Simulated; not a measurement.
# Cs2N10Cr4, a composed functional: a self-consistent calculation at fixed positions

Program: an electronic-structure code (development build), plane waves with its own PAW datasets. The cell is disordered. It was generated, and needn't be a real material.

## Input

Lengths are in Å, energies in eV and positions fractional. Keys for the starting density, mixing and convergence are left out.

```yaml
crystal:
  lattice:
    - [5.856275, 0.890292, 2.01572]
    - [1.346425, 8.289305, 0.221176]
    - [-4.984755, -0.045959, 4.854709]
  atoms:
    - { symbol: Cs, position: [0.352964, 0.972297, 0.405401] }
    - { symbol: Cs, position: [0.069803, 0.340973, 0.890496] }
    - { symbol: "N", position: [0.884133, 0.224299, 0.42045] }
    - { symbol: "N", position: [0.859218, 0.429465, 0.285442] }
    - { symbol: Cr, position: [0.077067, 0.767611, 0.927572] }
    - { symbol: Cr, position: [0.497214, 0.532436, 0.451924] }
    - { symbol: Cr, position: [0.649134, 0.15431, 0.896027] }
    - { symbol: Cr, position: [0.505356, 0.529955, 0.918938] }
    - { symbol: "N", position: [0.65396, 0.990776, 0.159895] }
    - { symbol: "N", position: [0.776711, 0.695698, 0.989185] }
    - { symbol: "N", position: [0.66642, 0.716745, 0.213512] }
    - { symbol: "N", position: [0.398762, 0.886159, 0.951023] }
    - { symbol: "N", position: [0.22453, 0.353769, 0.378075] }
    - { symbol: "N", position: [0.172017, 0.535548, 0.562668] }
    - { symbol: "N", position: [0.943957, 0.812256, 0.398852] }
    - { symbol: "N", position: [0.242978, 0.772275, 0.67984] }
kpoints:
  mp_grid: { grid: [4, 3, 3], shift: [0.0, 0.0, 0.5] }
magnetization:
  spin_polarized: false
scf:
  occupations: { method: fermi_dirac }
  lower_state_search: "off"
hamiltonian:
  pseudopotentials: { kind: paw }
  xc: { exchange: { slater: 0.13, rpw86: 0.87 }, correlation: lyp }
basis:
  ecutwfc: 420
```

## Result

- Free energy: -28742.2077 eV per cell, -1796.3880 eV per atom (its zero depends on the PAW datasets)
- Energy extrapolated to zero smearing: -28741.6618 eV per cell
- Valence electrons: 124
- k-points at the start of the run: 19
- Spin: not polarised

Electrons near each atom are the smooth valence density's integral over a sphere (radii in Å: Cs 1.40, N 1.02, Cr 1.40). The spheres may overlap, only waves up to 11 Å⁻¹ are summed, and the values aren't ionic charges.

| Atom | Electrons |
|---|---|
| Cs 1 | 6.67 |
| Cs 2 | 6.68 |
| N 3 | 4.22 |
| N 4 | 4.27 |
| Cr 5 | 12.73 |
| Cr 6 | 12.60 |
| Cr 7 | 12.67 |
| Cr 8 | 12.84 |
| N 9 | 4.27 |
| N 10 | 4.35 |
| N 11 | 4.29 |
| N 12 | 4.30 |
| N 13 | 4.32 |
| N 14 | 4.31 |
| N 15 | 4.22 |
| N 16 | 4.37 |

Long-wave Fourier components of the smooth valence density, as its integral over the cell times exp(-iG·r), in electrons:

| h k l | d, Å | Re | Im |
|---|---|---|---|
| 0 1 0 | 8.012 | -16.2 | 14.3 |
| 0 0 1 | 6.222 | 13.9 | 2.63 |
| 1 0 -1 | 5.399 | -12.2 | 13.4 |
| 1 0 0 | 5.367 | -12.9 | 1.08 |
| 1 1 0 | 5.194 | 16.9 | 6.62 |
| 1 1 -1 | 5.123 | 10.7 | -5.53 |
| 0 1 1 | 5.001 | 7.27 | 4.96 |
| 0 1 -1 | 4.831 | 9.35 | 7.94 |
| 1 -1 -1 | 4.027 | -12.2 | 2.58 |
| 0 2 0 | 4.006 | 0.57 | -2.13 |
| 1 -1 0 | 3.968 | -3.14 | 1.88 |
| 1 2 0 | 3.764 | -15.8 | 15.3 |
| 1 2 -1 | 3.700 | 14.0 | 7.56 |
| 0 2 1 | 3.424 | -6.29 | -13.3 |

This state isn't known to be the ground state.
